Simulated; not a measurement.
# Te2Au2Rb2, PBE with spin-orbit coupling: a self-consistent calculation at fixed positions

Program: an electronic-structure code (development build), plane waves with its own PAW datasets. The cell matches entry 1510283 of the Crystallography Open Database, at 0.998 times its volume per atom.

## Input

Lengths are in Å, energies in eV and positions fractional. Keys for the starting density, mixing and convergence are left out.

```yaml
crystal:
  lattice:
    - [5.931405, 0.0, 0.0]
    - [0.0, 5.074069, 0.0]
    - [0.0, 0.0, 7.199422]
  atoms:
    - { symbol: Te, position: [0.25, 0.0, 0.2965] }
    - { symbol: Te, position: [0.75, 0.0, 0.7035] }
    - { symbol: Au, position: [0.0, 0.0, 0.0] }
    - { symbol: Au, position: [0.5, 0.0, 0.0] }
    - { symbol: Rb, position: [0.25, 0.5, 0.7073] }
    - { symbol: Rb, position: [0.75, 0.5, 0.2927] }
kpoints:
  mp_grid: { grid: [3, 4, 3], shift: [0.5, 0.0, 0.0] }
magnetization:
  noncollinear: true
  spin_orbit: true
scf:
  occupations: { method: gaussian, width: 0.0119 }
hamiltonian:
  pseudopotentials: { kind: paw_fr }
  xc: pbe
basis:
  ecutwfc: 420
```

## Result

- Free energy: -46878.7057 eV per cell, -7813.1176 eV per atom (its zero depends on the PAW datasets)
- Energy extrapolated to zero smearing: -46878.7057 eV per cell
- Valence electrons: 88
- k-points at the start of the run: 12
- Spin: spinor wavefunctions, with every site's spin moment under 0.01 μB

Electrons near each atom are the smooth valence density's integral over a sphere (radii in Å: Te 1.40, Au 1.40, Rb 1.40). The spheres may overlap, only waves up to 11 Å⁻¹ are summed, and the values aren't ionic charges.

| Atom | Electrons |
|---|---|
| Te 1 | 14.21 |
| Te 2 | 14.21 |
| Au 3 | 17.90 |
| Au 4 | 17.90 |
| Rb 5 | 7.46 |
| Rb 6 | 7.46 |

Long-wave Fourier components of the smooth valence density, as its integral over the cell times exp(-iG·r), in electrons:

| h k l | d, Å | Re | Im |
|---|---|---|---|
| 0 0 1 | 7.199 | 22.4 | 0.00 |
| 0 1 0 | 5.074 | 44.7 | 0.00 |
| 1 0 1 | 4.578 | -12.1 | 0.00 |
| 1 0 -1 | 4.578 | 12.1 | 0.00 |
| 0 1 1 | 4.147 | 25.4 | 0.00 |
| 0 1 -1 | 4.147 | 25.4 | 0.00 |
| 0 0 2 | 3.600 | -0.10 | 0.00 |
| 1 1 1 | 3.399 | -29.0 | 0.00 |
| 1 1 -1 | 3.399 | 29.0 | 0.00 |
| 1 -1 1 | 3.399 | -29.0 | 0.00 |
| 1 -1 -1 | 3.399 | 29.0 | 0.00 |
| 1 0 2 | 3.077 | 6.36 | 0.00 |
| 1 0 -2 | 3.077 | -6.36 | 0.00 |
| 2 0 0 | 2.966 | -3.70 | 0.00 |

This state isn't known to be the ground state.
